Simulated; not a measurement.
# Si2Mo2InN, a composed functional: a self-consistent calculation at fixed positions

Program: an electronic-structure code (development build), plane waves with its own PAW datasets. The cell is a known structure type with other elements put in, at an estimated volume. It was generated, and needn't be a real material.

## Input

Lengths are in Å, energies in eV and positions fractional. Keys for the starting density, mixing and convergence are left out.

```yaml
crystal:
  lattice:
    - [4.22531, 0.0, 0.0]
    - [0.0, 4.22531, 0.0]
    - [0.0, 0.0, 5.423946]
  atoms:
    - { symbol: Si, position: [0.5, 0.5, 0.2788], spin: 0.0 }
    - { symbol: Si, position: [0.5, 0.5, 0.7212], spin: 0.0 }
    - { symbol: Mo, position: [0.0, 0.5, 0.0], spin: 2.0 }
    - { symbol: Mo, position: [0.5, 0.0, 0.0], spin: 2.0 }
    - { symbol: In, position: [0.0, 0.0, 0.5], spin: 0.0 }
    - { symbol: "N", position: [0.0, 0.0, 0.0], spin: 0.0 }
kpoints:
  mp_grid: { grid: [3, 3, 2], shift: [0, 0, 0] }
magnetization:
  spin_polarized: true
scf:
  occupations: { method: fermi_dirac }
hamiltonian:
  pseudopotentials: { kind: paw }
  xc: { exchange: pbesol, correlation: pbesol, exx: { coeff: 0.078 } }
basis:
  ecutwfc: 420
```

## Result

The hybrid ran on the mesh above. Its free energy and density were then corrected to a 4×4×4 mesh, by adding the change that a PBEsol run showed between the two meshes.

- Free energy: -16963.6310 eV per cell, -2827.2718 eV per atom (its zero depends on the PAW datasets)
- Valence electrons: 54
- k-points at the start of the run: 6
- Spin: collinear, with every site's spin moment under 0.01 μB

Electrons near each atom are the smooth valence density's integral over a sphere (radii in Å: Si 1.40, Mo 1.40, In 1.40, N 1.02). The spheres may overlap, only waves up to 11 Å⁻¹ are summed, and the values aren't ionic charges.

| Atom | Electrons |
|---|---|
| Si 1 | 3.53 |
| Si 2 | 3.53 |
| Mo 3 | 12.86 |
| Mo 4 | 12.86 |
| In 5 | 11.31 |
| N 6 | 4.92 |

Long-wave Fourier components of the smooth valence density, as its integral over the cell times exp(-iG·r), in electrons:

| h k l | d, Å | Re | Im |
|---|---|---|---|
| 0 0 1 | 5.424 | 15.6 | 0.00 |
| 0 1 0 | 4.225 | 9.36 | 0.00 |
| 1 0 0 | 4.225 | 9.36 | 0.00 |
| 0 1 1 | 3.333 | -4.20 | 0.00 |
| 0 1 -1 | 3.333 | -4.20 | 0.00 |
| 1 0 1 | 3.333 | -4.20 | 0.00 |
| 1 0 -1 | 3.333 | -4.20 | 0.00 |
| 1 1 0 | 2.988 | -2.41 | 0.00 |
| 1 -1 0 | 2.988 | -2.41 | 0.00 |
| 0 0 2 | 2.712 | 22.2 | 0.00 |
| 1 1 1 | 2.617 | -16.9 | 0.00 |
| 1 1 -1 | 2.617 | -16.9 | 0.00 |
| 1 -1 1 | 2.617 | -16.9 | 0.00 |
| 1 -1 -1 | 2.617 | -16.9 | 0.00 |

This state isn't known to be the ground state.
